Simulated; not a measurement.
# FeO2H, a composed functional: a self-consistent calculation at fixed positions

Program: an electronic-structure code (development build), plane waves with its own PAW datasets. The cell is a known structure type with other elements put in, at an estimated volume. It was generated, and needn't be a real material.

## Input

Lengths are in Å, energies in eV and positions fractional. Keys for the starting density, mixing and convergence are left out.

```yaml
crystal:
  lattice:
    - [2.99930168, 0.0, 0.0]
    - [-1.49965084, 2.59747165, 0.0]
    - [-1.49965084, 0.8658205, 4.48704202]
  atoms:
    - { symbol: Fe, position: [0.0, 0.0, 0.0] }
    - { symbol: O, position: [0.6075, 0.3925, 0.8225] }
    - { symbol: O, position: [0.4246, 0.5754, 0.2738] }
    - { symbol: H, position: [0.4903, 0.5097, 0.4709] }
kpoints:
  mp_grid: { grid: [7, 7, 4], shift: [0.5, 0.5, 0.5] }
magnetization:
  spin_polarized: false
scf:
  occupations: { method: methfessel_paxton, width: 0.1728 }
  lower_state_search: "off"
hamiltonian:
  pseudopotentials: { kind: paw }
  xc: { exchange: { b88: 0.57, rpw86: 0.43 }, correlation: pbesol }
basis:
  ecutwfc: 420
```

## Result

- Free energy: -5658.5999 eV per cell, -1414.6500 eV per atom (its zero depends on the PAW datasets)
- Energy extrapolated to zero smearing: -5658.5964 eV per cell
- Valence electrons: 29
- k-points at the start of the run: 56
- Spin: not polarised

Electrons near each atom are the smooth valence density's integral over a sphere (radii in Å: Fe 1.40, O 0.95, H 0.66). The spheres may overlap, only waves up to 11 Å⁻¹ are summed, and the values aren't ionic charges.

| Atom | Electrons |
|---|---|
| Fe 1 | 16.27 |
| O 2 | 5.69 |
| O 3 | 5.91 |
| H 4 | 1.32 |

Long-wave Fourier components of the smooth valence density, as the integral over the cell of the density times exp(-iG·r), in electrons:

| h k l | d, Å | Re | Im |
|---|---|---|---|
| 0 0 1 | 4.487 | 14.2 | -0.66 |
| 0 1 0 | 2.550 | 3.21 | -0.64 |
| 1 0 0 | 2.550 | 3.21 | 0.64 |
| 1 -1 -1 | 2.550 | 3.21 | -0.64 |
| 0 1 1 | 2.423 | 13.3 | -0.53 |
| 1 0 -1 | 2.423 | 13.3 | 0.53 |
| 1 -1 0 | 2.423 | 13.3 | -0.53 |
| 0 0 2 | 2.244 | 4.14 | 3.97 |
| 0 1 -1 | 2.056 | 5.18 | -1.80 |
| 1 0 1 | 2.056 | 5.18 | 1.80 |
| 1 -1 -2 | 2.056 | 5.18 | -1.80 |
| 0 1 2 | 1.869 | 12.2 | -2.68 |
| 1 0 -2 | 1.869 | 12.2 | 2.68 |
| 1 -1 1 | 1.869 | 12.2 | -2.68 |

This state isn't known to be the ground state. Spin polarisation was switched off, and a magnetic state may lie much lower.
